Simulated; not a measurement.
# Ga2Pt2Li2, PBE with spin-orbit coupling: a self-consistent calculation at fixed positions

Program: an electronic-structure code (development build), plane waves with its own PAW datasets. The cell is a known structure type with other elements put in, then strained and with its atoms displaced. It was generated, and needn't be a real material.

## Input

Lengths are in Å, energies in eV and positions fractional. Keys for the starting density, mixing and convergence are left out.

```yaml
crystal:
  lattice:
    - [4.338276, -0.034762, 0.055927]
    - [-2.199243, 3.616427, 0.042795]
    - [0.072054, 0.105265, 5.552314]
  atoms:
    - { symbol: Ga, position: [0.320268, 0.663854, 0.738534] }
    - { symbol: Ga, position: [0.650048, 0.348927, 0.245444] }
    - { symbol: Pt, position: [0.309116, 0.647758, 0.259797] }
    - { symbol: Pt, position: [0.585964, 0.344318, 0.698806] }
    - { symbol: Li, position: [0.938598, 0.937281, 0.998816] }
    - { symbol: Li, position: [0.95667, 0.974922, 0.496642] }
kpoints:
  mp_grid: { grid: [5, 5, 3], shift: [0.0, 0.0, 0.5] }
magnetization:
  noncollinear: true
  spin_orbit: true
scf:
  occupations: { method: gaussian, width: 0.0204 }
hamiltonian:
  pseudopotentials: { kind: paw_fr }
  xc: pbe
basis:
  ecutwfc: 420
```

## Result

- Free energy: -33093.8551 eV per cell, -5515.6425 eV per atom (its zero depends on the PAW datasets)
- Energy extrapolated to zero smearing: -33093.8551 eV per cell
- Valence electrons: 68
- k-points at the start of the run: 38
- Spin: spinor wavefunctions, with every site's spin moment under 0.01 μB

Electrons near each atom are the smooth valence density's integral over a sphere (radii in Å: Ga 1.40, Pt 1.40, Li 1.40). The spheres may overlap, only waves up to 11 Å⁻¹ are summed, and the values aren't ionic charges.

| Atom | Electrons |
|---|---|
| Ga 1 | 12.54 |
| Ga 2 | 12.46 |
| Pt 3 | 17.11 |
| Pt 4 | 17.24 |
| Li 5 | 2.94 |
| Li 6 | 3.15 |

Long-wave Fourier components of the smooth valence density, as its integral over the cell times exp(-iG·r), in electrons:

| h k l | d, Å | Re | Im |
|---|---|---|---|
| 0 0 1 | 5.548 | -6.31 | -0.83 |
| 1 -1 0 | 3.742 | -10.6 | -2.92 |
| 1 0 0 | 3.686 | -21.8 | -4.94 |
| 0 1 0 | 3.597 | -21.5 | 1.22 |
| 1 0 1 | 3.132 | 3.25 | -3.82 |
| 1 -1 1 | 3.106 | 4.16 | 6.23 |
| 1 -1 -1 | 3.099 | -3.25 | -2.37 |
| 0 1 1 | 3.073 | 4.71 | 3.37 |
| 1 0 -1 | 3.012 | 3.12 | 3.36 |
| 0 1 -1 | 2.966 | 0.34 | 0.65 |
| 0 0 2 | 2.774 | -31.6 | -6.45 |
| 1 0 2 | 2.263 | 21.4 | 10.1 |
| 0 1 2 | 2.239 | 15.3 | 2.48 |
| 1 -1 2 | 2.231 | 8.42 | 0.83 |

This state isn't known to be the ground state.
